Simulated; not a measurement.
# SCH4, r2SCAN: a self-consistent calculation at fixed positions

Program: an electronic-structure code (development build), plane waves with its own PAW datasets. The system is an isolated atom, molecule or cluster in a periodic box.

## Input

Lengths are in Å, energies in eV and positions fractional. Keys for the starting density, mixing and convergence are left out.

```yaml
crystal:
  lattice:
    - [13.736489, 0.0, 0.0]
    - [0.0, 13.108671, 0.0]
    - [0.0, 0.0, 13.844977]
  atoms:
    - { symbol: S, position: [0.447344567, 0.461632783, 0.422143425] }
    - { symbol: C, position: [0.50988017, 0.495802056, 0.534894376] }
    - { symbol: H, position: [0.414889256, 0.559155858, 0.41163822] }
    - { symbol: H, position: [0.489587923, 0.434759672, 0.58836178] }
    - { symbol: H, position: [0.585110744, 0.490902486, 0.523979308] }
    - { symbol: H, position: [0.484035838, 0.565240328, 0.562729952] }
kpoints:
  mp_grid: { grid: [1, 1, 1], shift: [0.0, 0.0, 0.0] }
magnetization:
  spin_polarized: false
scf:
  occupations: { method: fixed }
  lower_state_search: "off"
hamiltonian:
  pseudopotentials: { kind: paw }
  xc: r2scan
basis:
  ecutwfc: 500
```

## Result

- Free energy: -1221.7624 eV per cell, -203.6271 eV per atom (its zero depends on the PAW datasets)
- Valence electrons: 14
- k-points at the start of the run: 1
- Spin: not polarised

Electrons near each atom are the smooth valence density's integral over a sphere (radii in Å: S 1.32, C 1.06, H 0.66). The spheres may overlap, only waves up to 11 Å⁻¹ are summed, and the values aren't ionic charges.

| Atom | Electrons |
|---|---|
| S 1 | 5.61 |
| C 2 | 4.54 |
| H 3 | 0.75 |
| H 4 | 0.84 |
| H 5 | 0.94 |
| H 6 | 0.93 |

Long-wave Fourier components of the smooth valence density, as its integral over the cell times exp(-iG·r), in electrons:

| h k l | d, Å | Re | Im |
|---|---|---|---|
| 0 0 1 | 13.845 | -12.4 | -1.43 |
| 1 0 0 | 13.736 | -13.0 | -1.82 |
| 0 1 0 | 13.109 | -13.1 | -1.26 |
| 1 0 1 | 9.751 | 10.3 | 2.64 |
| 1 0 -1 | 9.751 | 12.6 | 0.31 |
| 0 1 1 | 9.519 | 11.3 | 2.36 |
| 0 1 -1 | 9.519 | 12.1 | -0.24 |
| 1 1 0 | 9.483 | 11.9 | 2.80 |
| 1 -1 0 | 9.483 | 12.4 | 0.49 |
| 1 1 1 | 7.824 | -9.17 | -3.22 |
| 1 1 -1 | 7.824 | -12.0 | -1.37 |
| 1 -1 1 | 7.824 | -10.3 | -1.54 |
| 1 -1 -1 | 7.824 | -11.8 | 0.83 |
| 0 0 2 | 6.923 | 8.42 | 1.90 |

This state isn't known to be the ground state.
